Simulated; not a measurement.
# NdRh3Ru2, PBE: a self-consistent calculation at fixed positions

Program: an electronic-structure code (development build), plane waves with its own PAW datasets. The cell is a known structure type with other elements put in, then strained and with its atoms displaced. It was generated, and needn't be a real material.

## Input

Lengths are in Å, energies in eV and positions fractional. Keys for the starting density, mixing and convergence are left out.

```yaml
crystal:
  lattice:
    - [2.898434, 5.013265, -0.007418]
    - [-2.904381, 5.016699, -0.012352]
    - [0.002805, -0.006489, 3.2949]
  atoms:
    - { symbol: Nd, position: [0.987122, 0.016269, 0.916492] }
    - { symbol: Rh, position: [0.473028, 0.529041, 0.454557] }
    - { symbol: Rh, position: [0.487176, 0.979626, 0.492915] }
    - { symbol: Rh, position: [0.994337, 0.55164, 0.482537] }
    - { symbol: Ru, position: [0.334447, 0.328072, 0.038001] }
    - { symbol: Ru, position: [0.643577, 0.655069, 0.971111] }
kpoints:
  mp_grid: { grid: [4, 4, 6], shift: [0.0, 0.0, 0.5] }
magnetization:
  spin_polarized: false
scf:
  occupations: { method: fermi_dirac }
  lower_state_search: "off"
hamiltonian:
  pseudopotentials: { kind: paw }
  xc: pbe
basis:
  ecutwfc: 420
```

## Result

- Free energy: -38290.8630 eV per cell, -6381.8105 eV per atom (its zero depends on the PAW datasets)
- Energy extrapolated to zero smearing: -38290.5043 eV per cell
- Valence electrons: 97
- k-points at the start of the run: 48
- Spin: not polarised

Electrons near each atom are the smooth valence density's integral over a sphere (radii in Å: Nd 1.40, Rh 1.40, Ru 1.40). The spheres may overlap, only waves up to 11 Å⁻¹ are summed, and the values aren't ionic charges.

| Atom | Electrons |
|---|---|
| Nd 1 | 11.57 |
| Rh 2 | 17.23 |
| Rh 3 | 16.92 |
| Rh 4 | 16.76 |
| Ru 5 | 15.94 |
| Ru 6 | 16.19 |

Long-wave Fourier components of the smooth valence density, as its integral over the cell times exp(-iG·r), in electrons:

| h k l | d, Å | Re | Im |
|---|---|---|---|
| 0 1 0 | 5.025 | -16.7 | 7.18 |
| 1 0 0 | 5.020 | -18.5 | -3.24 |
| 1 1 0 | 5.015 | -13.9 | -0.62 |
| 0 0 1 | 3.295 | -7.20 | -1.93 |
| 1 -1 0 | 2.901 | 14.4 | 1.82 |
| 1 2 0 | 2.898 | 12.9 | -4.93 |
| 2 1 0 | 2.895 | 13.8 | 7.84 |
| 0 1 -1 | 2.760 | 6.87 | -13.4 |
| 1 1 -1 | 2.759 | 3.93 | -3.96 |
| 1 0 -1 | 2.755 | 8.38 | -3.23 |
| 1 0 1 | 2.754 | 0.81 | 6.97 |
| 0 1 1 | 2.751 | 2.87 | -0.71 |
| 1 1 1 | 2.749 | 11.1 | 0.50 |
| 0 2 0 | 2.513 | 21.8 | -8.12 |

This state isn't known to be the ground state.
